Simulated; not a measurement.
# LiOs2Si2, a composed functional: a self-consistent calculation at fixed positions

Program: an electronic-structure code (development build), plane waves with its own PAW datasets. The cell is a known structure type with other elements put in, at an estimated volume. It was generated, and needn't be a real material.

## Input

Lengths are in Å, energies in eV and positions fractional. Keys for the starting density, mixing and convergence are left out.

```yaml
crystal:
  lattice:
    - [0.0, 3.914575, 0.0]
    - [3.914575, 0.0, 0.0]
    - [1.957288, 1.957288, -4.586662]
  atoms:
    - { symbol: Li, position: [0.0, 0.0, 0.0] }
    - { symbol: Os, position: [0.75, 0.25, 0.5] }
    - { symbol: Os, position: [0.25, 0.75, 0.5] }
    - { symbol: Si, position: [0.375, 0.375, 0.25] }
    - { symbol: Si, position: [0.625, 0.625, 0.75] }
kpoints:
  mp_grid: { grid: [3, 3, 3], shift: [0, 0, 0] }
magnetization:
  spin_polarized: false
scf:
  occupations: { method: gaussian, width: 0.0462 }
hamiltonian:
  pseudopotentials: { kind: paw }
  xc: { exchange: pbe, correlation: pbe, exx: { coeff: 0.126 } }
basis:
  ecutwfc: 420
```

## Result

The hybrid ran on the mesh above. Its free energy and density were then corrected to a 5×5×4 mesh, by adding the change that a PBE run showed between the two meshes.

- Free energy: -24244.9568 eV per cell, -4848.9914 eV per atom (its zero depends on the PAW datasets)
- Valence electrons: 43
- k-points at the start of the run: 6
- Spin: not polarised

Electrons near each atom are the smooth valence density's integral over a sphere (radii in Å: Li 1.40, Os 1.40, Si 1.40). The spheres may overlap, only waves up to 11 Å⁻¹ are summed, and the values aren't ionic charges.

| Atom | Electrons |
|---|---|
| Li 1 | 2.72 |
| Os 2 | 15.51 |
| Os 3 | 15.51 |
| Si 4 | 4.72 |
| Si 5 | 4.72 |

Long-wave Fourier components of the smooth valence density, as its integral over the cell times exp(-iG·r), in electrons:

| h k l | d, Å | Re | Im |
|---|---|---|---|
| 0 0 1 | 4.587 | -22.6 | 0.00 |
| 0 1 0 | 3.600 | -0.34 | 0.00 |
| 0 1 1 | 3.600 | -0.34 | 0.00 |
| 1 0 0 | 3.600 | -0.34 | 0.00 |
| 1 0 1 | 3.600 | -0.34 | 0.00 |
| 1 1 1 | 2.768 | -13.2 | 0.00 |
| 1 -1 0 | 2.768 | -13.2 | 0.00 |
| 0 1 2 | 2.410 | 2.39 | 0.00 |
| 1 0 2 | 2.410 | 2.39 | 0.00 |
| 0 1 -1 | 2.410 | 2.39 | 0.00 |
| 1 0 -1 | 2.410 | 2.39 | 0.00 |
| 1 1 0 | 2.370 | 15.2 | 0.00 |
| 1 1 2 | 2.370 | 15.2 | 0.00 |
| 1 -1 1 | 2.370 | 15.2 | 0.00 |

This state isn't known to be the ground state.
